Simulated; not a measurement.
# Ti2B2O6, PBE +U: a self-consistent calculation at fixed positions

Program: an electronic-structure code (development build), plane waves with its own PAW datasets. The cell is a known structure type with other elements put in, at an estimated volume. It was generated, and needn't be a real material.

## Input

Lengths are in Å, energies in eV and positions fractional. Keys for the starting density, mixing and convergence are left out.

```yaml
crystal:
  lattice:
    - [4.49495497, 0.0, 0.0]
    - [-2.24747799, 3.89275124, 0.0]
    - [-2.24747799, 1.29758408, 4.61364814]
  atoms:
    - { symbol: Ti, position: [0.0, 0.0, 0.0], spin: 1.0 }
    - { symbol: Ti, position: [0.5, 0.5, 0.5], spin: 1.0 }
    - { symbol: B, position: [0.25, 0.75, 0.75], spin: 0.0 }
    - { symbol: B, position: [0.75, 0.25, 0.25], spin: 0.0 }
    - { symbol: O, position: [0.94064, 0.75, 0.75], spin: 0.0 }
    - { symbol: O, position: [0.25, 0.44064, 0.75], spin: 0.0 }
    - { symbol: O, position: [0.55936, 0.05936, 0.75], spin: 0.0 }
    - { symbol: O, position: [0.05936, 0.25, 0.25], spin: 0.0 }
    - { symbol: O, position: [0.75, 0.55936, 0.25], spin: 0.0 }
    - { symbol: O, position: [0.44064, 0.94064, 0.25], spin: 0.0 }
kpoints:
  mp_grid: { grid: [5, 5, 4], shift: [0.5, 0.5, 0.5] }
magnetization:
  spin_polarized: true
scf:
  occupations: { method: fermi_dirac }
hamiltonian:
  pseudopotentials: { kind: paw }
  xc: pbe
  hubbard:
    projectors: all-electron-ortho-atomic
    sites: [{ species: Ti, l: d, u_eff: 3.02 }]
    double_counting: amf
total_charge: -1
basis:
  ecutwfc: 420
```

## Result

- Free energy: -8711.7633 eV per cell, -871.1763 eV per atom (its zero depends on the PAW datasets)
- Energy extrapolated to zero smearing: -8711.7370 eV per cell
- Valence electrons: 67
- k-points at the start of the run: 50 (the crystal's symmetry wasn't imposed)
- Spin: collinear
- Total spin moment of the cell: about 1.0 μB

Electrons near each atom are the smooth valence density's integral over a sphere (radii in Å: Ti 1.40, B 1.15, O 0.95). The spheres may overlap, only waves up to 11 Å⁻¹ are summed, and the values aren't ionic charges. The spin moments are the program's own, from other spheres that don't overlap.

| Atom | Electrons | Spin moment, μB |
|---|---|---|
| Ti 1 | 12.61 | 0.17 |
| Ti 2 | 12.52 | 0.45 |
| B 3 | 5.26 | 0.00 |
| B 4 | 5.26 | 0.00 |
| O 5 | 6.04 | 0.02 |
| O 6 | 6.04 | 0.01 |
| O 7 | 6.04 | 0.01 |
| O 8 | 6.04 | 0.02 |
| O 9 | 6.04 | 0.01 |
| O 10 | 6.04 | 0.01 |

Long-wave Fourier components of the smooth valence density, as its integral over the cell times exp(-iG·r), in electrons:

| h k l | d, Å | Re | Im |
|---|---|---|---|
| 0 0 1 | 4.614 | 0.08 | 0.00 |
| 0 1 0 | 3.747 | 0.05 | 0.00 |
| 1 -1 -1 | 3.747 | 0.07 | 0.00 |
| 1 0 0 | 3.747 | 0.08 | 0.00 |
| 0 1 1 | 3.393 | 10.6 | 0.00 |
| 1 -1 0 | 3.393 | 10.7 | 0.00 |
| 1 0 -1 | 3.393 | 10.7 | 0.00 |
| 0 1 -1 | 2.586 | 17.3 | 0.00 |
| 1 -1 -2 | 2.586 | 17.2 | 0.00 |
| 1 0 1 | 2.586 | 17.2 | 0.00 |
| 0 0 2 | 2.307 | -11.7 | 0.00 |
| 0 1 2 | 2.256 | 0.14 | 0.00 |
| 1 0 -2 | 2.256 | 0.06 | 0.00 |
| 1 -1 1 | 2.256 | 0.07 | 0.00 |

This state isn't known to be the ground state.
